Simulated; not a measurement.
# Fe3As3Mn3, r2SCAN: a self-consistent calculation at fixed positions

Program: an electronic-structure code (development build), plane waves with its own PAW datasets. The cell is a slab in vacuum. It was generated, and needn't be a real material.

## Input

Lengths are in Å, energies in eV and positions fractional. Keys for the starting density, mixing and convergence are left out.

```yaml
crystal:
  lattice:
    - [3.615636, 0.0, 0.0]
    - [0.057536, 6.387177, 0.0]
    - [0.0, 0.0, 14.807256]
  atoms:
    - { symbol: Fe, position: [0.976854, 0.194996, 0.050042], spin: 0.0 }
    - { symbol: Fe, position: [0.942728, 0.320435, 0.330766], spin: 0.0 }
    - { symbol: Fe, position: [0.957384, 0.804695, 0.138561], spin: 0.0 }
    - { symbol: As, position: [0.95107, 0.935639, 0.296297] }
    - { symbol: As, position: [0.960807, 0.441394, 0.167222] }
    - { symbol: As, position: [0.498738, 0.943332, 0.052122] }
    - { symbol: Mn, position: [0.510792, 0.527558, 0.045852], spin: 3.0 }
    - { symbol: Mn, position: [0.451358, 0.154186, 0.19901], spin: 3.0 }
    - { symbol: Mn, position: [0.472997, 0.65624, 0.273392], spin: 3.0 }
kpoints:
  mp_grid: { grid: [5, 3, 1], shift: [0.5, 0.5, 0.0] }
magnetization:
  spin_polarized: true
scf:
  occupations: { method: fermi_dirac }
  lower_state_search: "off"
hamiltonian:
  pseudopotentials: { kind: paw }
  xc: r2scan
basis:
  ecutwfc: 500
```

## Result

- Free energy: -39760.7791 eV per cell, -4417.8643 eV per atom (its zero depends on the PAW datasets)
- Valence electrons: 138
- Spin: collinear
- Total spin moment of the cell: about 15.0 μB

Electrons near each atom are the smooth valence density's integral over a sphere (radii in Å: Fe 1.40, As 1.40, Mn 1.40). The spheres may overlap, only waves up to 11 Å⁻¹ are summed, and the values aren't ionic charges. The spin moments are the program's own, from other spheres that don't overlap.

| Atom | Electrons | Spin moment, μB |
|---|---|---|
| Fe 1 | 15.58 | 2.66 |
| Fe 2 | 15.13 | 3.05 |
| Fe 3 | 15.84 | -2.52 |
| As 4 | 14.23 | -0.13 |
| As 5 | 14.55 | -0.04 |
| As 6 | 14.45 | -0.04 |
| Mn 7 | 14.03 | 3.92 |
| Mn 8 | 14.24 | 3.68 |
| Mn 9 | 14.05 | 3.92 |

Long-wave Fourier components of the smooth valence density, as its integral over the cell times exp(-iG·r), in electrons:

| h k l | d, Å | Re | Im |
|---|---|---|---|
| 0 0 1 | 14.807 | 51.1 | -94.9 |
| 0 0 2 | 7.404 | -18.8 | -35.6 |
| 0 1 0 | 6.387 | 2.99 | -5.60 |
| 0 1 1 | 5.865 | 2.13 | -1.22 |
| 0 1 -1 | 5.865 | 5.45 | 0.59 |
| 0 0 3 | 4.936 | 17.3 | -10.7 |
| 0 1 2 | 4.836 | 5.87 | -6.81 |
| 0 1 -2 | 4.836 | -1.32 | -1.78 |
| 0 1 3 | 3.905 | -1.72 | -7.43 |
| 0 1 -3 | 3.905 | 6.84 | -4.32 |
| 0 0 4 | 3.702 | 5.84 | -36.7 |
| 1 0 0 | 3.615 | 12.9 | 11.0 |
| 1 0 1 | 3.512 | 0.61 | -12.4 |
| 1 0 -1 | 3.512 | -14.4 | 16.4 |

This state isn't known to be the ground state.
